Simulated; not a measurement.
# F6SnCu, r2SCAN with spin-orbit coupling: a self-consistent calculation at fixed positions

Program: an electronic-structure code (development build), plane waves with its own PAW datasets. The cell is strained, with displaced atoms. It was generated, and needn't be a real material.

## Input

Lengths are in Å, energies in eV and positions fractional. Keys for the starting density, mixing and convergence are left out.

```yaml
crystal:
  lattice:
    - [2.863632, 1.48547, 4.150159]
    - [-2.236125, 4.54299, 0.045674]
    - [-2.506008, 1.517617, 4.230104]
  atoms:
    - { symbol: F, position: [0.778081, 0.236538, 0.131181] }
    - { symbol: F, position: [0.253121, 0.73686, 0.899223] }
    - { symbol: F, position: [0.72491, 0.617912, 0.51644] }
    - { symbol: F, position: [0.263076, 0.410696, 0.483121] }
    - { symbol: Sn, position: [0.51751, 0.456991, 0.984607] }
    - { symbol: Cu, position: [0.987962, 0.014085, 0.002244], spin: 1, spin_axis: [0.54478, 0.2826, 0.78953] }
    - { symbol: F, position: [0.254676, 0.178203, 0.087684] }
    - { symbol: F, position: [0.726562, 0.881187, 0.895228] }
kpoints:
  mp_grid: { grid: [4, 4, 5], shift: [0.0, 0.5, 0.0] }
magnetization:
  noncollinear: true
  spin_orbit: true
scf:
  occupations: { method: fermi_dirac }
hamiltonian:
  pseudopotentials: { kind: paw_fr }
  xc: r2scan
basis:
  ecutwfc: 500
```

## Result

- Free energy: -17515.3043 eV per cell, -2189.4130 eV per atom (its zero depends on the PAW datasets)
- Energy extrapolated to zero smearing: -17515.3024 eV per cell
- Valence electrons: 75
- k-points at the start of the run: 80
- Spin: spinor wavefunctions
- Total spin moment of the cell: about (0.5, 0.3, 0.8) μB

Electrons near each atom are the smooth valence density's integral over a sphere (radii in Å: F 0.96, Sn 1.40, Cu 1.40). The spheres may overlap, only waves up to 11 Å⁻¹ are summed, and the values aren't ionic charges. The spin moments are the program's own, under a smooth weight round each atom that overlaps its neighbours', so an atom can show some of a neighbour's spin and they needn't add up to the total.

| Atom | Electrons | Spin moment (x, y, z), μB |
|---|---|---|
| F 1 | 6.87 | 0.08, 0.04, 0.12 |
| F 2 | 6.77 | 0.04, 0.02, 0.05 |
| F 3 | 6.84 | 0.01, 0.00, 0.01 |
| F 4 | 6.72 | 0.01, 0.01, 0.01 |
| Sn 5 | 13.54 | 0.01, 0.00, 0.01 |
| Cu 6 | 19.27 | 0.44, 0.23, 0.64 |
| F 7 | 6.97 | 0.03, 0.01, 0.04 |
| F 8 | 6.74 | 0.04, 0.02, 0.06 |

Long-wave Fourier components of the smooth valence density, as its integral over the cell times exp(-iG·r), in electrons:

| h k l | d, Å | Re | Im |
|---|---|---|---|
| 1 0 0 | 4.477 | 4.47 | 2.04 |
| 0 1 0 | 4.260 | 3.81 | -4.47 |
| 1 0 1 | 4.188 | 7.24 | -1.48 |
| 0 1 1 | 4.186 | 7.99 | -5.77 |
| 0 0 1 | 3.828 | 31.8 | 0.40 |
| 1 1 1 | 3.676 | 27.7 | 1.54 |
| 1 -1 0 | 3.608 | 28.8 | 4.62 |
| 1 1 0 | 2.740 | 17.4 | 2.28 |
| 1 -1 -1 | 2.674 | 13.9 | 0.71 |
| 2 0 1 | 2.621 | 17.2 | 2.40 |
| 1 -1 1 | 2.580 | 9.48 | 1.85 |
| 1 1 2 | 2.571 | 5.64 | 2.35 |
| 0 2 1 | 2.531 | 2.33 | 3.80 |
| 1 0 -1 | 2.362 | 7.37 | 2.55 |

This state isn't known to be the ground state.
